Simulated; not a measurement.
# ZnNbF6, r2SCAN: a self-consistent calculation at fixed positions

Program: an electronic-structure code (development build), plane waves with its own PAW datasets. The cell is a known structure type with other elements put in, at an estimated volume. It was generated, and needn't be a real material.

## Input

Lengths are in Å, energies in eV and positions fractional. Keys for the starting density, mixing and convergence are left out.

```yaml
crystal:
  lattice:
    - [5.4459982, 0.0, 0.0]
    - [-2.7229991, 4.71637518, 0.0]
    - [0.0, -3.1442471, 4.85403759]
  atoms:
    - { symbol: Zn, position: [0.5, 0.0, 0.5] }
    - { symbol: Nb, position: [0.0, 0.0, 0.0] }
    - { symbol: F, position: [0.3427, 0.4819, 0.2427] }
    - { symbol: F, position: [0.7608, 0.1035, 0.2427] }
    - { symbol: F, position: [0.1392, 0.9, 0.2427] }
    - { symbol: F, position: [0.6573, 0.5181, 0.7573] }
    - { symbol: F, position: [0.2392, 0.8965, 0.7573] }
    - { symbol: F, position: [0.8608, 0.1, 0.7573] }
kpoints:
  mp_grid: { grid: [4, 5, 4], shift: [0.0, 0.5, 0.0] }
magnetization:
  spin_polarized: false
scf:
  occupations: { method: cold, width: 0.2618 }
  lower_state_search: "off"
hamiltonian:
  pseudopotentials: { kind: paw }
  xc: r2scan
basis:
  ecutwfc: 500
```

## Result

- Free energy: -12753.6845 eV per cell, -1594.2106 eV per atom (its zero depends on the PAW datasets)
- Energy extrapolated to zero smearing: -12753.6278 eV per cell
- Valence electrons: 67
- k-points at the start of the run: 42
- Spin: not polarised

Electrons near each atom are the smooth valence density's integral over a sphere (radii in Å: Zn 1.40, Nb 1.40, F 0.96). The spheres may overlap, only waves up to 11 Å⁻¹ are summed, and the values aren't ionic charges.

| Atom | Electrons |
|---|---|
| Zn 1 | 10.98 |
| Nb 2 | 11.63 |
| F 3 | 6.75 |
| F 4 | 6.75 |
| F 5 | 6.75 |
| F 6 | 6.75 |
| F 7 | 6.75 |
| F 8 | 6.75 |

Long-wave Fourier components of the smooth valence density, as the integral over the cell of the density times exp(-iG·r), in electrons:

| h k l | d, Å | Re | Im |
|---|---|---|---|
| 0 0 1 | 4.854 | 1.23 | 0.00 |
| 0 1 -1 | 4.487 | 1.29 | 0.00 |
| 1 0 0 | 4.487 | 1.29 | 0.00 |
| 1 -1 0 | 4.487 | 1.29 | 0.00 |
| 0 1 0 | 3.958 | 25.1 | 0.00 |
| 1 0 -1 | 3.958 | 25.1 | 0.00 |
| 1 -1 1 | 3.958 | 25.1 | 0.00 |
| 1 0 1 | 2.882 | 8.08 | 0.00 |
| 1 -1 -1 | 2.882 | 8.08 | 0.00 |
| 0 1 -2 | 2.882 | 8.08 | 0.00 |
| 1 1 -1 | 2.723 | 0.35 | 0.00 |
| 1 -2 1 | 2.723 | 0.35 | 0.00 |
| 2 -1 0 | 2.723 | 0.35 | 0.00 |
| 0 1 1 | 2.478 | -3.23 | 0.00 |

This state isn't known to be the ground state.
